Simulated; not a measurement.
# GeS4SrLi2, ωPBEh: a self-consistent calculation at fixed positions

Program: an electronic-structure code (development build), plane waves with its own PAW datasets. The cell is strained, with displaced atoms. It was generated, and needn't be a real material.

## Input

Lengths are in Å, energies in eV and positions fractional. Keys for the starting density, mixing and convergence are left out.

```yaml
crystal:
  lattice:
    - [-3.259227, 3.256963, 3.862074]
    - [3.252185, -3.258571, 3.857488]
    - [3.255271, 3.254615, -3.863431]
  atoms:
    - { symbol: Ge, position: [0.506733, 0.470952, 0.987886] }
    - { symbol: S, position: [0.162896, 0.534779, 0.007383] }
    - { symbol: S, position: [0.468813, 0.457832, 0.590184] }
    - { symbol: S, position: [0.518581, 0.142044, 0.972098] }
    - { symbol: S, position: [0.861641, 0.855205, 0.374129] }
    - { symbol: Sr, position: [0.966752, 0.009187, 0.981345] }
    - { symbol: Li, position: [0.742525, 0.259892, 0.497014] }
    - { symbol: Li, position: [0.237135, 0.736667, 0.501951] }
kpoints:
  mp_grid: { grid: [2, 2, 3], shift: [0, 0, 0] }
magnetization:
  spin_polarized: false
scf:
  occupations: { method: fermi_dirac }
hamiltonian:
  pseudopotentials: { kind: paw }
  xc: wpbeh
basis:
  ecutwfc: 420
```

## Result

The hybrid ran on the mesh above. Its free energy and density were then corrected to a 4×4×4 mesh, by adding the change that a PBE run showed between the two meshes.

- Free energy: -11874.3461 eV per cell, -1484.2933 eV per atom (its zero depends on the PAW datasets)
- Valence electrons: 54
- k-points at the start of the run: 8
- Spin: not polarised

Electrons near each atom are the smooth valence density's integral over a sphere (radii in Å: Ge 1.40, S 1.32, Sr 1.40, Li 1.40). The spheres may overlap, only waves up to 11 Å⁻¹ are summed, and the values aren't ionic charges.

| Atom | Electrons |
|---|---|
| Ge 1 | 13.71 |
| S 2 | 5.43 |
| S 3 | 5.43 |
| S 4 | 5.72 |
| S 5 | 5.43 |
| Sr 6 | 7.98 |
| Li 7 | 2.80 |
| Li 8 | 2.89 |

Long-wave Fourier components of the smooth valence density, as its integral over the cell times exp(-iG·r), in electrons:

| h k l | d, Å | Re | Im |
|---|---|---|---|
| 1 0 -1 | 4.980 | -7.82 | 2.35 |
| 0 1 -1 | 4.978 | -8.15 | -2.84 |
| 1 0 0 | 4.976 | -8.46 | 1.18 |
| 0 1 0 | 4.971 | -8.08 | -2.67 |
| 1 -1 0 | 4.606 | 15.8 | -1.39 |
| 0 0 1 | 4.600 | 15.5 | 1.44 |
| 1 1 -1 | 3.860 | 5.65 | 1.22 |
| 1 -1 1 | 3.256 | 9.87 | 0.21 |
| 1 -1 -1 | 3.254 | 8.85 | -0.80 |
| 2 0 -1 | 2.960 | 15.7 | -7.49 |
| 1 1 -2 | 2.959 | 18.6 | 7.93 |
| 0 2 -1 | 2.957 | 16.0 | -6.32 |
| 1 1 0 | 2.954 | 17.1 | 10.8 |
| 2 -1 0 | 2.726 | -3.26 | 9.29 |

This state isn't known to be the ground state.
